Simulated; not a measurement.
# AuCrS2, PBE: a self-consistent calculation at fixed positions

Program: an electronic-structure code (development build), plane waves with its own PAW datasets. The cell is disordered. It was generated, and needn't be a real material.

## Input

Lengths are in Å, energies in eV and positions fractional. Keys for the starting density, mixing and convergence are left out.

```yaml
crystal:
  lattice:
    - [4.985807, 1.325328, -0.485082]
    - [0.384513, 4.023382, 1.549508]
    - [-0.018752, -0.287211, 3.928337]
  atoms:
    - { symbol: Au, position: [0.550272, 0.665505, 0.090597] }
    - { symbol: Cr, position: [0.102809, 0.998095, 0.394113] }
    - { symbol: S, position: [0.924453, 0.475158, 0.713644] }
    - { symbol: S, position: [0.415427, 0.316531, 0.674205] }
kpoints:
  mp_grid: { grid: [4, 5, 5], shift: [0.5, 0.5, 0.0] }
magnetization:
  spin_polarized: false
scf:
  occupations: { method: fermi_dirac }
  lower_state_search: "off"
hamiltonian:
  pseudopotentials: { kind: paw }
  xc: pbe
basis:
  ecutwfc: 420
```

## Result

- Free energy: -18328.1872 eV per cell, -4582.0468 eV per atom (its zero depends on the PAW datasets)
- Energy extrapolated to zero smearing: -18328.0638 eV per cell
- Valence electrons: 45
- k-points at the start of the run: 50
- Spin: not polarised

Electrons near each atom are the smooth valence density's integral over a sphere (radii in Å: Au 1.40, Cr 1.40, S 1.32). The spheres may overlap, only waves up to 11 Å⁻¹ are summed, and the values aren't ionic charges.

| Atom | Electrons |
|---|---|
| Au 1 | 17.76 |
| Cr 2 | 12.79 |
| S 3 | 5.20 |
| S 4 | 5.18 |

Long-wave Fourier components of the smooth valence density, as its integral over the cell times exp(-iG·r), in electrons:

| h k l | d, Å | Re | Im |
|---|---|---|---|
| 1 0 0 | 4.840 | -5.39 | -2.45 |
| 0 1 0 | 3.897 | -1.40 | 8.39 |
| 1 1 0 | 3.715 | 8.18 | -18.2 |
| 0 0 1 | 3.680 | 0.89 | -7.44 |
| 1 0 -1 | 3.297 | -14.2 | 6.36 |
| 0 1 1 | 3.290 | -3.19 | 3.90 |
| 1 1 1 | 2.845 | -13.0 | -13.5 |
| 1 0 1 | 2.662 | -14.8 | 8.46 |
| 1 -1 0 | 2.630 | 14.1 | -0.11 |
| 1 -1 -1 | 2.612 | -1.16 | 19.0 |
| 2 1 0 | 2.466 | 3.47 | -1.18 |
| 1 1 -1 | 2.432 | 5.40 | 1.90 |
| 2 0 0 | 2.420 | 11.4 | -10.4 |
| 0 1 -1 | 2.312 | -14.7 | 11.0 |

This state isn't known to be the ground state.
